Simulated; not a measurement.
# IrFe, a composed functional: a self-consistent calculation at fixed positions

Program: an electronic-structure code (development build), plane waves with its own PAW datasets. The cell is a known structure type with other elements put in, then strained and with its atoms displaced. It was generated, and needn't be a real material.

## Input

Lengths are in Å, energies in eV and positions fractional. Keys for the starting density, mixing and convergence are left out.

```yaml
crystal:
  lattice:
    - [3.078457, -0.023709, 0.025386]
    - [-0.023709, 3.080979, 0.051807]
    - [0.025386, 0.051807, 3.066168]
  atoms:
    - { symbol: Ir, position: [0.449798, 0.522995, 0.483572] }
    - { symbol: Fe, position: [0.039668, 0.990327, 0.024181] }
kpoints:
  mp_grid: { grid: [4, 4, 4], shift: [0, 0, 0] }
magnetization:
  spin_polarized: false
scf:
  occupations: { method: fermi_dirac }
hamiltonian:
  pseudopotentials: { kind: paw }
  xc:
    exchange: pbe
    correlation: pbe
    exx: { coeff: 0.206, omega: 0.159 }
basis:
  ecutwfc: 420
```

## Result

The hybrid ran on the mesh above. Its free energy and density were then corrected to a 6×6×6 mesh, by adding the change that a PBE run showed between the two meshes.

- Free energy: -16413.1395 eV per cell, -8206.5698 eV per atom (its zero depends on the PAW datasets)
- Valence electrons: 33
- k-points at the start of the run: 36
- Spin: not polarised

Electrons near each atom are the smooth valence density's integral over a sphere (radii in Å: Ir 1.40, Fe 1.40). The spheres may overlap, only waves up to 11 Å⁻¹ are summed, and the values aren't ionic charges.

| Atom | Electrons |
|---|---|
| Ir 1 | 15.91 |
| Fe 2 | 15.85 |

Long-wave Fourier components of the smooth valence density, as its integral over the cell times exp(-iG·r), in electrons:

| h k l | d, Å | Re | Im |
|---|---|---|---|
| 0 1 0 | 3.079 | 1.53 | 2.18 |
| 1 0 0 | 3.078 | 1.60 | -6.07 |
| 0 0 1 | 3.064 | 1.38 | -2.81 |
| 0 1 1 | 2.210 | 15.8 | -1.11 |
| 1 -1 0 | 2.194 | 14.6 | 0.13 |
| 1 0 1 | 2.190 | 14.4 | -0.89 |
| 1 1 0 | 2.160 | 15.2 | -0.60 |
| 1 0 -1 | 2.154 | 15.2 | 0.47 |
| 0 1 -1 | 2.136 | 14.8 | 0.34 |
| 1 1 1 | 1.796 | 2.64 | -3.73 |
| 1 -1 -1 | 1.794 | 3.09 | -2.76 |
| 1 -1 1 | 1.774 | 2.83 | -5.65 |
| 1 1 -1 | 1.737 | 2.90 | -0.54 |
| 0 2 0 | 1.540 | 9.15 | -0.15 |

This state isn't known to be the ground state.
